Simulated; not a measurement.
# Hg4N4Cl4S4Ca, PBE: a self-consistent calculation at fixed positions

Program: an electronic-structure code (development build), plane waves with its own PAW datasets. The cell is a crystal's, with a point defect. It was generated, and needn't be a real material.

## Input

Lengths are in Å, energies in eV and positions fractional. Keys for the starting density, mixing and convergence are left out.

```yaml
crystal:
  lattice:
    - [10.304815, 0.022332, -0.011001]
    - [0.009294, 4.292341, -0.010336]
    - [-0.011261, -0.025424, 10.528115]
  atoms:
    - { symbol: Hg, position: [0.18573, 0.285136, 0.587488] }
    - { symbol: Hg, position: [0.34586, 0.813047, 0.091349] }
    - { symbol: Hg, position: [0.664589, 0.154279, 0.883384] }
    - { symbol: Hg, position: [0.849041, 0.865629, 0.390096] }
    - { symbol: "N", position: [0.495176, 0.272859, 0.383355] }
    - { symbol: "N", position: [0.0499, 0.745724, 0.908601] }
    - { symbol: "N", position: [0.971952, 0.245945, 0.099415] }
    - { symbol: "N", position: [0.507368, 0.761078, 0.604965] }
    - { symbol: Cl, position: [0.131599, 0.226231, 0.821363] }
    - { symbol: Cl, position: [0.356062, 0.687543, 0.339353] }
    - { symbol: Cl, position: [0.643527, 0.270368, 0.644554] }
    - { symbol: Cl, position: [0.865285, 0.762008, 0.166914] }
    - { symbol: S, position: [0.206184, 0.265168, 0.388312] }
    - { symbol: S, position: [0.312105, 0.76527, 0.885897] }
    - { symbol: S, position: [0.707772, 0.202439, 0.118755] }
    - { symbol: S, position: [0.797447, 0.788974, 0.582389] }
    - { symbol: Ca, position: [0.580414, 0.856744, 0.246926] }
kpoints:
  mp_grid: { grid: [2, 4, 2], shift: [0.0, 0.0, 0.5] }
magnetization:
  spin_polarized: false
scf:
  occupations: { method: fermi_dirac }
  lower_state_search: "off"
hamiltonian:
  pseudopotentials: { kind: paw }
  xc: pbe
basis:
  ecutwfc: 420
```

## Result

- Free energy: -66506.5206 eV per cell, -3912.1483 eV per atom (its zero depends on the PAW datasets)
- Energy extrapolated to zero smearing: -66506.2067 eV per cell
- Valence electrons: 162
- k-points at the start of the run: 8
- Spin: not polarised

Electrons near each atom are the smooth valence density's integral over a sphere (radii in Å: Hg 1.40, N 1.02, Cl 1.28, S 1.32, Ca 1.40). The spheres may overlap, only waves up to 11 Å⁻¹ are summed, and the values aren't ionic charges.

| Atom | Electrons |
|---|---|
| Hg 1 | 18.71 |
| Hg 2 | 18.66 |
| Hg 3 | 18.42 |
| Hg 4 | 18.79 |
| N 5 | 4.26 |
| N 6 | 4.08 |
| N 7 | 4.10 |
| N 8 | 4.08 |
| Cl 9 | 6.03 |
| Cl 10 | 6.10 |
| Cl 11 | 5.98 |
| Cl 12 | 6.13 |
| S 13 | 5.40 |
| S 14 | 5.18 |
| S 15 | 5.24 |
| S 16 | 5.35 |
| Ca 17 | 8.63 |

Long-wave Fourier components of the smooth valence density, as its integral over the cell times exp(-iG·r), in electrons:

| h k l | d, Å | Re | Im |
|---|---|---|---|
| 0 0 1 | 10.528 | -2.27 | -10.7 |
| 1 0 0 | 10.305 | -10.1 | 2.81 |
| 1 0 -1 | 7.372 | -17.8 | -3.04 |
| 1 0 1 | 7.356 | -6.04 | 4.73 |
| 0 0 2 | 5.264 | 10.6 | 2.31 |
| 2 0 0 | 5.152 | -28.4 | -2.03 |
| 1 0 -2 | 4.692 | 26.6 | -12.8 |
| 1 0 2 | 4.684 | -13.1 | -6.64 |
| 2 0 -1 | 4.632 | -36.4 | 8.19 |
| 2 0 1 | 4.624 | 44.8 | -7.41 |
| 0 1 0 | 4.292 | 26.6 | 3.04 |
| 0 1 -1 | 3.981 | -24.0 | 14.8 |
| 1 1 0 | 3.968 | -6.29 | 12.6 |
| 0 1 1 | 3.968 | 41.7 | -0.91 |

This state isn't known to be the ground state.
